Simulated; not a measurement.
# Sc2Au2, a composed functional: a self-consistent calculation at fixed positions

Program: an electronic-structure code (development build), plane waves with its own PAW datasets. The cell is a crystal's, with a point defect. It was generated, and needn't be a real material.

## Input

Lengths are in Å, energies in eV and positions fractional. Keys for the starting density, mixing and convergence are left out.

```yaml
crystal:
  lattice:
    - [3.32333, 0.001957, -3.307861]
    - [-0.009211, 3.296676, -0.011168]
    - [3.311274, -0.020379, 3.295806]
  atoms:
    - { symbol: Sc, position: [0.00237, 0.481079, 0.541001] }
    - { symbol: Au, position: [0.512439, 0.471656, 0.027379] }
    - { symbol: Sc, position: [0.973088, 0.054416, 0.028836] }
    - { symbol: Au, position: [0.540645, 0.949546, 0.482396] }
kpoints:
  mp_grid: { grid: [2, 3, 2], shift: [0, 0, 0] }
magnetization:
  spin_polarized: false
scf:
  occupations: { method: fermi_dirac }
hamiltonian:
  pseudopotentials: { kind: paw }
  xc: { preset: r2scan0, exx: 0.297 }
basis:
  ecutwfc: 500
```

## Result

The hybrid ran on the mesh above. Its free energy and density were then corrected to a 4×6×4 mesh, by adding the change that an r2SCAN run showed between the two meshes.

- Free energy: -30599.9327 eV per cell, -7649.9832 eV per atom (its zero depends on the PAW datasets)
- Valence electrons: 60
- k-points at the start of the run: 8
- Spin: not polarised

Electrons near each atom are the smooth valence density's integral over a sphere (radii in Å: Sc 1.40, Au 1.40). The spheres may overlap, only waves up to 11 Å⁻¹ are summed, and the values aren't ionic charges.

| Atom | Electrons |
|---|---|
| Sc 1 | 9.65 |
| Au 2 | 18.06 |
| Sc 3 | 9.70 |
| Au 4 | 18.05 |

Long-wave Fourier components of the smooth valence density, as its integral over the cell times exp(-iG·r), in electrons:

| h k l | d, Å | Re | Im |
|---|---|---|---|
| 1 0 0 | 4.689 | -13.6 | 6.44 |
| 0 0 1 | 4.672 | 0.02 | -3.71 |
| 1 0 1 | 3.317 | 0.52 | 3.03 |
| 1 0 -1 | 3.302 | -0.99 | -5.02 |
| 0 1 0 | 3.297 | -0.78 | -1.32 |
| 0 1 -1 | 2.705 | -9.65 | -4.65 |
| 1 1 0 | 2.698 | -0.11 | -1.08 |
| 1 -1 0 | 2.696 | 0.65 | 6.51 |
| 0 1 1 | 2.683 | -9.79 | -8.06 |
| 1 -1 1 | 2.345 | 25.2 | -8.02 |
| 2 0 0 | 2.345 | 26.1 | -4.25 |
| 1 1 -1 | 2.341 | 26.9 | 3.75 |
| 0 0 2 | 2.336 | 26.0 | -5.20 |
| 1 1 1 | 2.332 | 26.9 | -1.59 |

This state isn't known to be the ground state.
